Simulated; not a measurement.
# O, PBE: a self-consistent calculation at fixed positions

Program: an electronic-structure code (development build), plane waves with its own PAW datasets. The system is an isolated atom, molecule or cluster in a periodic box.

## Input

Lengths are in Å, energies in eV and positions fractional. Keys for the starting density, mixing and convergence are left out.

```yaml
crystal:
  lattice:
    - [11.591611, 0.0, 0.0]
    - [0.0, 11.29551, 0.0]
    - [0.0, 0.0, 11.879126]
  atoms:
    - { symbol: O, position: [0.112414, 0.91495, 0.332771] }
kpoints:
  mp_grid: { grid: [1, 1, 1], shift: [0.0, 0.0, 0.0] }
magnetization:
  spin_polarized: false
scf:
  occupations: { method: fermi_dirac }
  lower_state_search: "off"
hamiltonian:
  pseudopotentials: { kind: paw }
  xc: pbe
basis:
  ecutwfc: 420
```

## Result

- Free energy: -560.3394 eV per cell, -560.3394 eV per atom (its zero depends on the PAW datasets)
- Energy extrapolated to zero smearing: -560.1484 eV per cell
- Valence electrons: 6
- k-points at the start of the run: 1
- Spin: not polarised

Electrons near each atom are the smooth valence density's integral over a sphere (radii in Å: O 0.95). The spheres may overlap, only waves up to 11 Å⁻¹ are summed, and the values aren't ionic charges.

| Atom | Electrons |
|---|---|
| O 1 | 5.00 |

Long-wave Fourier components of the smooth valence density, as its integral over the cell times exp(-iG·r), in electrons:

| h k l | d, Å | Re | Im |
|---|---|---|---|
| 0 0 1 | 11.879 | -2.91 | -5.08 |
| 1 0 0 | 11.592 | 4.44 | -3.79 |
| 0 1 0 | 11.296 | 5.02 | 2.97 |
| 1 0 1 | 8.296 | -5.37 | -1.92 |
| 1 0 -1 | 8.296 | 1.06 | 5.60 |
| 0 1 1 | 8.186 | 0.08 | -5.69 |
| 0 1 -1 | 8.186 | -4.95 | 2.81 |
| 1 1 0 | 8.090 | 5.60 | -0.97 |
| 1 -1 0 | 8.090 | 1.84 | -5.38 |
| 1 1 1 | 6.686 | -3.54 | -4.27 |
| 1 1 -1 | 6.686 | -1.89 | 5.21 |
| 1 -1 1 | 6.686 | -5.45 | 1.05 |
| 1 -1 -1 | 6.686 | 3.66 | 4.17 |
| 0 0 2 | 5.940 | -2.75 | 4.69 |

This state isn't known to be the ground state.
